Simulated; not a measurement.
# NdN, r2SCAN: a self-consistent calculation at fixed positions

Program: an electronic-structure code (development build), plane waves with its own PAW datasets. The cell is a known structure type with other elements put in, at an estimated volume. It was generated, and needn't be a real material.

## Input

Lengths are in Å, energies in eV and positions fractional. Keys for the starting density, mixing and convergence are left out.

```yaml
crystal:
  lattice:
    - [0.0, 2.482774, 2.482774]
    - [2.482774, 0.0, 2.482774]
    - [2.482774, 2.482774, 0.0]
  atoms:
    - { symbol: Nd, position: [0.0, 0.0, 0.0] }
    - { symbol: "N", position: [0.5, 0.5, 0.5] }
kpoints:
  mp_grid: { grid: [6, 6, 6], shift: [0.0, 0.0, 0.0] }
magnetization:
  spin_polarized: false
scf:
  occupations: { method: fermi_dirac, width: 0.0261 }
  lower_state_search: standard
hamiltonian:
  pseudopotentials: { kind: paw }
  xc: r2scan
basis:
  ecutwfc: 500
```

## Result

- Free energy: -7730.5263 eV per cell, -3865.2632 eV per atom (its zero depends on the PAW datasets)
- Energy extrapolated to zero smearing: -7730.5132 eV per cell
- Valence electrons: 19
- k-points at the start of the run: 112 (the crystal's symmetry wasn't imposed)
- Spin: not polarised

Electrons near each atom are the smooth valence density's integral over a sphere (radii in Å: Nd 1.40, N 1.02). The spheres may overlap, only waves up to 11 Å⁻¹ are summed, and the values aren't ionic charges.

| Atom | Electrons |
|---|---|
| Nd 1 | 11.66 |
| N 2 | 4.86 |

Long-wave Fourier components of the smooth valence density, as its integral over the cell times exp(-iG·r), in electrons:

| h k l | d, Å | Re | Im |
|---|---|---|---|
| 0 0 1 | 2.867 | 2.77 | 0.00 |
| 0 1 0 | 2.867 | 2.77 | 0.00 |
| 1 0 0 | 2.867 | 2.77 | 0.00 |
| 1 1 1 | 2.867 | 2.77 | 0.00 |
| 0 1 1 | 2.483 | 7.81 | 0.00 |
| 1 0 1 | 2.483 | 7.81 | 0.00 |
| 1 1 0 | 2.483 | 7.81 | 0.00 |
| 0 1 -1 | 1.756 | 3.60 | 0.00 |
| 1 0 -1 | 1.756 | 3.60 | 0.00 |
| 1 1 2 | 1.756 | 3.57 | 0.00 |
| 1 2 1 | 1.756 | 3.60 | 0.00 |
| 1 -1 0 | 1.756 | 3.57 | 0.00 |
| 2 1 1 | 1.756 | 3.60 | 0.00 |
| 0 1 2 | 1.497 | -0.03 | 0.00 |

This state isn't known to be the ground state.
